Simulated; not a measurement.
# Li3CaB2, a composed functional: a self-consistent calculation at fixed positions

Program: an electronic-structure code (development build), plane waves with its own PAW datasets. The cell is a known structure type with other elements put in, at an estimated volume, with no exact symmetry. It was generated, and needn't be a real material.

## Input

Lengths are in Å, energies in eV and positions fractional. Keys for the starting density, mixing and convergence are left out.

```yaml
crystal:
  lattice:
    - [5.56463583, -0.02871959, -0.01177676]
    - [-2.80719004, 4.81306523, -0.0016056]
    - [-0.00619259, -0.00455055, 2.92442616]
  atoms:
    - { symbol: Li, position: [0.494985, 0.000786, 0.981176] }
    - { symbol: Li, position: [0.482869, 0.486065, 0.040794] }
    - { symbol: Li, position: [0.982343, 0.490491, 0.990809] }
    - { symbol: Ca, position: [0.989528, 0.999021, 0.486168] }
    - { symbol: B, position: [0.339551, 0.679844, 0.482695] }
    - { symbol: B, position: [0.661724, 0.327206, 0.470004] }
kpoints:
  mp_grid: { grid: [4, 4, 6], shift: [0.0, 0.0, 0.0] }
magnetization:
  spin_polarized: false
scf:
  occupations: { method: fermi_dirac, width: 0.019 }
  lower_state_search: "off"
hamiltonian:
  pseudopotentials: { kind: paw }
  xc: { exchange: slater, correlation: pbe }
basis:
  ecutwfc: 420
```

## Result

- Free energy: -2636.1210 eV per cell, -439.3535 eV per atom (its zero depends on the PAW datasets)
- Energy extrapolated to zero smearing: -2636.1189 eV per cell
- Valence electrons: 25
- k-points at the start of the run: 52
- Spin: not polarised

Electrons near each atom are the smooth valence density's integral over a sphere (radii in Å: Li 1.40, Ca 1.40, B 1.15). The spheres may overlap, only waves up to 11 Å⁻¹ are summed, and the values aren't ionic charges.

| Atom | Electrons |
|---|---|
| Li 1 | 3.49 |
| Li 2 | 3.39 |
| Li 3 | 3.38 |
| Ca 4 | 8.50 |
| B 5 | 2.29 |
| B 6 | 2.32 |

Long-wave Fourier components of the smooth valence density, as its integral over the cell times exp(-iG·r), in electrons:

| h k l | d, Å | Re | Im |
|---|---|---|---|
| 1 -1 0 | 4.835 | 2.76 | 0.24 |
| 0 1 0 | 4.798 | 3.12 | -0.28 |
| 1 0 0 | 4.792 | 2.70 | 0.45 |
| 0 0 1 | 2.924 | -2.45 | -1.02 |
| 1 -2 0 | 2.786 | 5.52 | 0.39 |
| 2 -1 0 | 2.782 | 5.48 | 0.27 |
| 1 1 0 | 2.761 | 5.42 | 0.30 |
| 1 -1 -1 | 2.505 | -5.63 | 0.62 |
| 1 0 -1 | 2.502 | -5.57 | -0.41 |
| 0 1 -1 | 2.501 | -5.59 | -0.54 |
| 1 -1 1 | 2.500 | -5.67 | -1.39 |
| 0 1 1 | 2.494 | -5.76 | -0.05 |
| 1 0 1 | 2.490 | -5.48 | -0.29 |
| 2 -2 0 | 2.418 | 8.76 | 0.88 |

This state isn't known to be the ground state.
